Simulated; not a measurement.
# Sm2Cu10, r2SCAN: a self-consistent calculation at fixed positions

Program: an electronic-structure code (development build), plane waves with its own PAW datasets. The cell is disordered. It was generated, and needn't be a real material.

## Input

Lengths are in Å, energies in eV and positions fractional. Keys for the starting density, mixing and convergence are left out.

```yaml
crystal:
  lattice:
    - [7.273229, -1.082711, -0.936779]
    - [-0.43366, 4.849168, -0.101394]
    - [-0.62255, -0.182013, 5.968288]
  atoms:
    - { symbol: Sm, position: [0.442229, 0.834447, 0.599962] }
    - { symbol: Sm, position: [0.793797, 0.501377, 0.706831] }
    - { symbol: Cu, position: [0.320221, 0.283361, 0.464215] }
    - { symbol: Cu, position: [0.750403, 0.964871, 0.952433] }
    - { symbol: Cu, position: [0.613817, 0.724165, 0.244384] }
    - { symbol: Cu, position: [0.11271, 0.687568, 0.229152] }
    - { symbol: Cu, position: [0.176356, 0.480541, 0.800585] }
    - { symbol: Cu, position: [0.018289, 0.179326, 0.228169] }
    - { symbol: Cu, position: [0.713295, 0.284293, 0.244574] }
    - { symbol: Cu, position: [0.381767, 0.005657, 0.133513] }
    - { symbol: Cu, position: [0.485846, 0.382703, 0.907154] }
    - { symbol: Cu, position: [0.874743, 0.023355, 0.535739] }
kpoints:
  mp_grid: { grid: [3, 4, 3], shift: [0.0, 0.5, 0.0] }
magnetization:
  spin_polarized: false
scf:
  occupations: { method: gaussian, width: 0.2368 }
  lower_state_search: standard
hamiltonian:
  pseudopotentials: { kind: paw }
  xc: r2scan
basis:
  ecutwfc: 500
```

## Result

- Free energy: -82814.3936 eV per cell, -6901.1995 eV per atom (its zero depends on the PAW datasets)
- Energy extrapolated to zero smearing: -82814.2187 eV per cell
- Valence electrons: 222
- k-points at the start of the run: 18
- Spin: not polarised

Electrons near each atom are the smooth valence density's integral over a sphere (radii in Å: Sm 1.40, Cu 1.40). The spheres may overlap, only waves up to 11 Å⁻¹ are summed, and the values aren't ionic charges.

| Atom | Electrons |
|---|---|
| Sm 1 | 13.91 |
| Sm 2 | 13.79 |
| Cu 3 | 18.63 |
| Cu 4 | 18.68 |
| Cu 5 | 18.68 |
| Cu 6 | 18.37 |
| Cu 7 | 18.29 |
| Cu 8 | 18.66 |
| Cu 9 | 18.75 |
| Cu 10 | 18.55 |
| Cu 11 | 18.71 |
| Cu 12 | 18.54 |

Long-wave Fourier components of the smooth valence density, as its integral over the cell times exp(-iG·r), in electrons:

| h k l | d, Å | Re | Im |
|---|---|---|---|
| 1 0 0 | 7.004 | -13.5 | 8.60 |
| 0 0 1 | 5.824 | 6.17 | -31.1 |
| 1 0 -1 | 5.121 | -14.5 | 10.4 |
| 0 1 0 | 4.716 | 5.84 | -18.4 |
| 1 -1 0 | 4.452 | 5.37 | 26.0 |
| 1 0 1 | 4.029 | -10.8 | 0.70 |
| 0 1 -1 | 3.854 | -1.38 | 30.0 |
| 1 -1 -1 | 3.643 | -2.84 | -16.9 |
| 1 1 0 | 3.530 | -0.30 | 15.9 |
| 2 0 0 | 3.502 | -13.5 | 3.91 |
| 0 1 1 | 3.501 | -4.16 | -21.7 |
| 1 -1 1 | 3.439 | -23.0 | 4.32 |
| 2 0 -1 | 3.380 | 32.2 | -14.5 |
| 1 1 -1 | 3.318 | 27.0 | 22.0 |

This state isn't known to be the ground state.
